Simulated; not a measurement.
# Sn2H8O6Tb2Al2, PBE: a self-consistent calculation at fixed positions

Program: an electronic-structure code (development build), plane waves with its own PAW datasets. The cell is a stack of two films. It was generated, and needn't be a real material.

## Input

Lengths are in Å, energies in eV and positions fractional. Keys for the starting density, mixing and convergence are left out.

```yaml
crystal:
  lattice:
    - [7.823805, 0.114773, 0.071681]
    - [-0.464128, -5.25099, 0.033377]
    - [0.066626, -0.05196, 7.045729]
  atoms:
    - { symbol: Sn, position: [0.900015, 0.689763, 0.343093] }
    - { symbol: Sn, position: [0.399292, 0.120768, 0.43162] }
    - { symbol: H, position: [0.948471, 0.37104, 0.369779] }
    - { symbol: H, position: [0.754533, 0.219552, 0.025074] }
    - { symbol: H, position: [0.348468, 0.44302, 0.420189] }
    - { symbol: H, position: [0.417329, 0.982074, 0.221928] }
    - { symbol: H, position: [0.690309, 0.648211, 0.244206] }
    - { symbol: H, position: [0.026059, 0.88504, 0.214028] }
    - { symbol: H, position: [0.603811, 0.175675, 0.540361] }
    - { symbol: H, position: [0.128, 0.314025, 0.017263] }
    - { symbol: O, position: [0.155295, 0.198049, 0.826919] }
    - { symbol: O, position: [0.437293, 0.904083, 0.696279] }
    - { symbol: O, position: [0.878741, 0.471946, 0.694961] }
    - { symbol: O, position: [0.663729, 0.192911, 0.895694] }
    - { symbol: O, position: [0.884739, 0.957919, 0.666142] }
    - { symbol: O, position: [0.4358, 0.393259, 0.657193] }
    - { symbol: Tb, position: [0.654571, 0.687501, 0.860869] }
    - { symbol: Tb, position: [0.158216, 0.677483, 0.854611] }
    - { symbol: Al, position: [0.406943, 0.180352, 0.856712] }
    - { symbol: Al, position: [0.895332, 0.185517, 0.860794] }
kpoints:
  mp_grid: { grid: [3, 4, 3], shift: [0.5, 0.0, 0.0] }
magnetization:
  spin_polarized: false
scf:
  occupations: { method: fermi_dirac }
  lower_state_search: "off"
hamiltonian:
  pseudopotentials: { kind: paw }
  xc: pbe
basis:
  ecutwfc: 420
```

## Result

- Free energy: -36527.9693 eV per cell, -1826.3985 eV per atom (its zero depends on the PAW datasets)
- Energy extrapolated to zero smearing: -36527.0888 eV per cell
- Valence electrons: 116
- k-points at the start of the run: 19
- Spin: not polarised

Electrons near each atom are the smooth valence density's integral over a sphere (radii in Å: Sn 1.40, H 0.66, O 0.95, Tb 1.40, Al 1.40). The spheres may overlap, only waves up to 11 Å⁻¹ are summed, and the values aren't ionic charges.

| Atom | Electrons |
|---|---|
| Sn 1 | 12.33 |
| Sn 2 | 12.50 |
| H 3 | 0.61 |
| H 4 | 0.77 |
| H 5 | 0.60 |
| H 6 | 0.66 |
| H 7 | 0.64 |
| H 8 | 0.70 |
| H 9 | 0.61 |
| H 10 | 0.55 |
| O 11 | 5.62 |
| O 12 | 5.66 |
| O 13 | 5.58 |
| O 14 | 5.77 |
| O 15 | 5.56 |
| O 16 | 5.69 |
| Tb 17 | 16.77 |
| Tb 18 | 16.75 |
| Al 19 | 3.13 |
| Al 20 | 3.43 |

Long-wave Fourier components of the smooth valence density, as its integral over the cell times exp(-iG·r), in electrons:

| h k l | d, Å | Re | Im |
|---|---|---|---|
| 1 0 0 | 7.782 | -2.18 | 4.08 |
| 0 0 1 | 7.044 | 2.70 | 39.7 |
| 1 0 1 | 5.275 | 5.62 | -1.89 |
| 0 1 0 | 5.243 | -4.00 | 15.7 |
| 1 0 -1 | 5.171 | 3.04 | 7.95 |
| 1 -1 0 | 4.572 | -0.14 | -19.6 |
| 0 1 1 | 4.236 | -14.4 | 4.99 |
| 0 1 -1 | 4.176 | -2.26 | 16.2 |
| 1 1 0 | 4.155 | -20.1 | 7.21 |
| 2 0 0 | 3.891 | 0.40 | 3.37 |
| 1 -1 -1 | 3.837 | 9.91 | 16.5 |
| 1 -1 1 | 3.833 | -15.7 | 13.4 |
| 1 1 1 | 3.614 | 17.0 | 3.48 |
| 1 1 -1 | 3.544 | 7.59 | -14.6 |

This state isn't known to be the ground state.
